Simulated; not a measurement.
# Cu4Pb2O4, PBE: a self-consistent calculation at fixed positions

Program: an electronic-structure code (development build), plane waves with its own PAW datasets. The cell matches entry 1535315 of the Crystallography Open Database, at 0.969 times its volume per atom.

## Input

Lengths are in Å, energies in eV and positions fractional. Keys for the starting density, mixing and convergence are left out.

```yaml
crystal:
  lattice:
    - [4.06863426, 4.10173753, 0.0]
    - [4.06863426, -4.10173753, 0.0]
    - [4.03068179, 0.0, -4.38010189]
  atoms:
    - { symbol: Cu, position: [0.0, 0.0, 0.0] }
    - { symbol: Cu, position: [0.0, 0.0, 0.5] }
    - { symbol: Pb, position: [0.3725, 0.6275, 0.75] }
    - { symbol: Pb, position: [0.6275, 0.3725, 0.25] }
    - { symbol: O, position: [0.3541, 0.9875, 0.7899] }
    - { symbol: O, position: [0.0125, 0.6459, 0.7101] }
    - { symbol: O, position: [0.6459, 0.0125, 0.2101] }
    - { symbol: O, position: [0.9875, 0.3541, 0.2899] }
    - { symbol: Cu, position: [0.5, 0.0, 0.0] }
    - { symbol: Cu, position: [0.0, 0.5, 0.5] }
kpoints:
  mp_grid: { grid: [4, 4, 4], shift: [0.0, 0.0, 0.0] }
magnetization:
  spin_polarized: false
scf:
  occupations: { method: gaussian, width: 0.0191 }
hamiltonian:
  pseudopotentials: { kind: paw }
  xc: pbe
basis:
  ecutwfc: 420
```

## Result

- Free energy: -52579.9018 eV per cell, -5257.9902 eV per atom (its zero depends on the PAW datasets)
- Energy extrapolated to zero smearing: -52579.9018 eV per cell
- Valence electrons: 128
- k-points at the start of the run: 24
- Spin: not polarised

Electrons near each atom are the smooth valence density's integral over a sphere (radii in Å: Cu 1.40, Pb 1.40, O 0.95). The spheres may overlap, only waves up to 11 Å⁻¹ are summed, and the values aren't ionic charges.

| Atom | Electrons |
|---|---|
| Cu 1 | 18.99 |
| Cu 2 | 18.99 |
| Pb 3 | 12.00 |
| Pb 4 | 12.00 |
| O 5 | 5.73 |
| O 6 | 5.73 |
| O 7 | 5.73 |
| O 8 | 5.73 |
| Cu 9 | 19.04 |
| Cu 10 | 19.04 |

Long-wave Fourier components of the smooth valence density, as the integral over the cell of the density times exp(-iG·r), in electrons:

| h k l | d, Å | Re | Im |
|---|---|---|---|
| 0 1 0 | 4.837 | 23.3 | 0.00 |
| 1 0 0 | 4.837 | 23.3 | 0.00 |
| 0 1 1 | 4.809 | 13.9 | 0.00 |
| 1 0 1 | 4.809 | -13.9 | 0.00 |
| 1 -1 0 | 4.102 | -14.2 | 0.00 |
| 1 -1 1 | 2.994 | -2.12 | 0.00 |
| 1 -1 -1 | 2.994 | 2.12 | 0.00 |
| 1 1 0 | 2.994 | 5.27 | 0.00 |
| 1 1 2 | 2.968 | 0.62 | 0.00 |
| 0 2 1 | 2.889 | 23.8 | 0.00 |
| 2 0 1 | 2.889 | -23.8 | 0.00 |
| 0 1 -1 | 2.613 | 46.2 | 0.00 |
| 1 0 -1 | 2.613 | -46.2 | 0.00 |
| 0 1 2 | 2.600 | 36.0 | 0.00 |

This state isn't known to be the ground state.
